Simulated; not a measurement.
# DyAlBi2O4P, r2SCAN: a self-consistent calculation at fixed positions

Program: an electronic-structure code (development build), plane waves with its own PAW datasets. The cell is a crystal's, with a point defect. It was generated, and needn't be a real material.

## Input

Lengths are in Å, energies in eV and positions fractional. Keys for the starting density, mixing and convergence are left out.

```yaml
crystal:
  lattice:
    - [3.89842, -0.018091, -0.054785]
    - [-0.018091, 3.844828, -0.003256]
    - [-0.129366, -0.007688, 9.178522]
  atoms:
    - { symbol: Dy, position: [0.990917, 0.017713, 0.012676] }
    - { symbol: Al, position: [0.97873, 0.977154, 0.497882] }
    - { symbol: Bi, position: [0.477203, 0.511003, 0.715766] }
    - { symbol: Bi, position: [0.501673, 0.498484, 0.27399] }
    - { symbol: O, position: [0.531707, 0.012726, 0.847119] }
    - { symbol: O, position: [0.039362, 0.508627, 0.858827] }
    - { symbol: O, position: [0.513292, 0.016876, 0.146943] }
    - { symbol: O, position: [0.983584, 0.507451, 0.154578] }
    - { symbol: P, position: [0.184201, 0.506314, 0.532364] }
kpoints:
  mp_grid: { grid: [5, 5, 2], shift: [0.0, 0.0, 0.5] }
magnetization:
  spin_polarized: false
scf:
  occupations: { method: fermi_dirac }
  lower_state_search: standard
hamiltonian:
  pseudopotentials: { kind: paw }
  xc: r2scan
basis:
  ecutwfc: 500
```

## Result

- Free energy: -39005.7068 eV per cell, -4333.9674 eV per atom (its zero depends on the PAW datasets)
- Energy extrapolated to zero smearing: -39005.5627 eV per cell
- Valence electrons: 82
- k-points at the start of the run: 25
- Spin: not polarised

Electrons near each atom are the smooth valence density's integral over a sphere (radii in Å: Dy 1.40, Al 1.40, Bi 1.40, O 0.95, P 1.39). The spheres may overlap, only waves up to 11 Å⁻¹ are summed, and the values aren't ionic charges.

| Atom | Electrons |
|---|---|
| Dy 1 | 17.86 |
| Al 2 | 2.59 |
| Bi 3 | 13.23 |
| Bi 4 | 12.84 |
| O 5 | 5.65 |
| O 6 | 5.67 |
| O 7 | 5.74 |
| O 8 | 5.74 |
| P 9 | 5.79 |

Long-wave Fourier components of the smooth valence density, as its integral over the cell times exp(-iG·r), in electrons:

| h k l | d, Å | Re | Im |
|---|---|---|---|
| 0 0 1 | 9.176 | 20.7 | -0.92 |
| 0 0 2 | 4.588 | -6.56 | -4.87 |
| 1 0 0 | 3.897 | -2.68 | -2.08 |
| 0 1 0 | 3.845 | -6.75 | -1.17 |
| 1 0 -1 | 3.624 | 12.9 | 4.59 |
| 1 0 1 | 3.551 | 18.4 | 2.41 |
| 0 1 -1 | 3.548 | 19.8 | -1.02 |
| 0 1 1 | 3.544 | 17.8 | -3.34 |
| 0 0 3 | 3.059 | 1.30 | -0.52 |
| 1 0 -2 | 3.012 | 28.5 | 0.83 |
| 0 1 -2 | 2.950 | 25.2 | -0.87 |
| 0 1 2 | 2.944 | 25.0 | -2.13 |
| 1 0 2 | 2.930 | 27.6 | -1.42 |
| 1 -1 0 | 2.750 | 8.31 | 5.31 |

This state isn't known to be the ground state.
